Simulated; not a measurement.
# Ag2Ni2F8, r2SCAN +U: a self-consistent calculation at fixed positions

Program: an electronic-structure code (development build), plane waves with its own PAW datasets. The cell is a known structure type with other elements put in, then strained and with its atoms displaced. It was generated, and needn't be a real material.

## Input

Lengths are in Å, energies in eV and positions fractional. Keys for the starting density, mixing and convergence are left out.

```yaml
crystal:
  lattice:
    - [0.002261, 5.010993, 0.000501]
    - [5.02357, 0.002261, 0.009694]
    - [2.503527, 2.506142, -4.852042]
  atoms:
    - { symbol: Ag, position: [0.231216, 0.227023, 0.523307] }
    - { symbol: Ag, position: [0.752532, 0.749143, 0.497664] }
    - { symbol: Ni, position: [0.491897, 0.998849, 0.997215] }
    - { symbol: Ni, position: [0.003353, 0.483882, 0.007484] }
    - { symbol: F, position: [0.809641, 0.31452, 0.745462] }
    - { symbol: F, position: [0.313042, 0.448384, 0.745517] }
    - { symbol: F, position: [0.458635, 0.959165, 0.728825] }
    - { symbol: F, position: [0.952026, 0.812187, 0.735107] }
    - { symbol: F, position: [0.691952, 0.563381, 0.259859] }
    - { symbol: F, position: [0.199208, 0.684754, 0.255971] }
    - { symbol: F, position: [0.062549, 0.1942, 0.262764] }
    - { symbol: F, position: [0.570269, 0.048829, 0.272645] }
kpoints:
  mp_grid: { grid: [4, 4, 4], shift: [0.5, 0.0, 0.0] }
magnetization:
  spin_polarized: false
scf:
  occupations: { method: gaussian, width: 0.0293 }
  lower_state_search: "off"
hamiltonian:
  pseudopotentials: { kind: paw }
  xc: r2scan
  hubbard:
    projectors: all-electron-ortho-atomic
    sites: [{ species: Ni, l: d, u_eff: 2.83 }]
basis:
  ecutwfc: 500
```

## Result

- Free energy: -33367.5686 eV per cell, -2780.6307 eV per atom (its zero depends on the PAW datasets)
- Energy extrapolated to zero smearing: -33367.5661 eV per cell
- Valence electrons: 130
- k-points at the start of the run: 32
- Spin: not polarised

Electrons near each atom are the smooth valence density's integral over a sphere (radii in Å: Ag 1.40, Ni 1.38, F 0.96). The spheres may overlap, only waves up to 11 Å⁻¹ are summed, and the values aren't ionic charges.

| Atom | Electrons |
|---|---|
| Ag 1 | 18.21 |
| Ag 2 | 18.22 |
| Ni 3 | 18.53 |
| Ni 4 | 18.67 |
| F 5 | 6.78 |
| F 6 | 6.81 |
| F 7 | 6.81 |
| F 8 | 6.78 |
| F 9 | 6.77 |
| F 10 | 6.80 |
| F 11 | 6.81 |
| F 12 | 6.75 |

Eigenvalues of the Hubbard occupation matrices (for one spin):

- Ni 3 3d: 0.28 0.96 0.97 0.97 1.00
- Ni 4 3d: 0.28 0.96 0.96 0.97 1.00

Long-wave Fourier components of the smooth valence density, as its integral over the cell times exp(-iG·r), in electrons:

| h k l | d, Å | Re | Im |
|---|---|---|---|
| 0 0 1 | 4.857 | -3.94 | 1.60 |
| 0 1 0 | 4.469 | 2.08 | -1.25 |
| 0 1 1 | 4.455 | -0.15 | -0.42 |
| 1 0 0 | 4.454 | 1.72 | -0.53 |
| 1 0 1 | 4.453 | 0.93 | -2.46 |
| 1 1 1 | 3.549 | -8.56 | 0.38 |
| 1 -1 0 | 3.546 | -8.60 | 1.57 |
| 1 1 0 | 2.870 | -50.6 | -4.07 |
| 1 -1 1 | 2.868 | -48.0 | 3.27 |
| 1 1 2 | 2.862 | -50.0 | -1.59 |
| 1 -1 -1 | 2.861 | -51.1 | 0.17 |
| 0 1 -1 | 2.727 | -5.15 | -2.81 |
| 1 0 -1 | 2.720 | -2.77 | -0.67 |
| 1 0 2 | 2.719 | -2.77 | -2.99 |

This state isn't known to be the ground state.
